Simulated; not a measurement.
# Ir2SrB2, r2SCAN: a self-consistent calculation at fixed positions

Program: an electronic-structure code (development build), plane waves with its own PAW datasets. The cell is a known structure type with other elements put in, then strained and with its atoms displaced. It was generated, and needn't be a real material.

## Input

Lengths are in Å, energies in eV and positions fractional. Keys for the starting density, mixing and convergence are left out.

```yaml
crystal:
  lattice:
    - [-0.020005, 3.866488, -0.039425]
    - [3.725539, -0.020005, 0.005153]
    - [1.845363, 1.979886, -5.622552]
  atoms:
    - { symbol: Ir, position: [0.711701, 0.276942, 0.512986] }
    - { symbol: Ir, position: [0.21663, 0.777304, 0.487514] }
    - { symbol: Sr, position: [0.029248, 0.032744, 0.994404] }
    - { symbol: B, position: [0.295807, 0.301072, 0.34977] }
    - { symbol: B, position: [0.692426, 0.653124, 0.630684] }
kpoints:
  mp_grid: { grid: [5, 5, 3], shift: [0.5, 0.5, 0.5] }
magnetization:
  spin_polarized: false
scf:
  occupations: { method: fermi_dirac }
  lower_state_search: "off"
hamiltonian:
  pseudopotentials: { kind: paw }
  xc: r2scan
basis:
  ecutwfc: 500
```

## Result

- Free energy: -27766.9849 eV per cell, -5553.3970 eV per atom (its zero depends on the PAW datasets)
- Energy extrapolated to zero smearing: -27766.9597 eV per cell
- Valence electrons: 50
- k-points at the start of the run: 38
- Spin: not polarised

Electrons near each atom are the smooth valence density's integral over a sphere (radii in Å: Ir 1.40, Sr 1.40, B 1.15). The spheres may overlap, only waves up to 11 Å⁻¹ are summed, and the values aren't ionic charges.

| Atom | Electrons |
|---|---|
| Ir 1 | 16.81 |
| Ir 2 | 16.79 |
| Sr 3 | 8.04 |
| B 4 | 3.45 |
| B 5 | 3.93 |

Long-wave Fourier components of the smooth valence density, as its integral over the cell times exp(-iG·r), in electrons:

| h k l | d, Å | Re | Im |
|---|---|---|---|
| 0 0 1 | 5.604 | -24.3 | 0.13 |
| 1 0 1 | 3.678 | 2.20 | -1.38 |
| 1 0 0 | 3.632 | 4.04 | -1.16 |
| 0 1 0 | 3.538 | 3.89 | -1.37 |
| 0 1 1 | 3.533 | 5.88 | -1.55 |
| 0 0 2 | 2.802 | 21.8 | 0.11 |
| 1 0 2 | 2.714 | 8.84 | 0.53 |
| 1 -1 0 | 2.697 | -10.1 | -7.23 |
| 1 1 1 | 2.668 | -11.6 | -1.72 |
| 1 0 -1 | 2.660 | 7.54 | -0.53 |
| 0 1 -1 | 2.642 | 4.52 | -0.53 |
| 0 1 2 | 2.635 | 3.13 | 0.53 |
| 1 -1 1 | 2.445 | 17.0 | 6.38 |
| 1 1 2 | 2.421 | 17.6 | -0.67 |

This state isn't known to be the ground state.
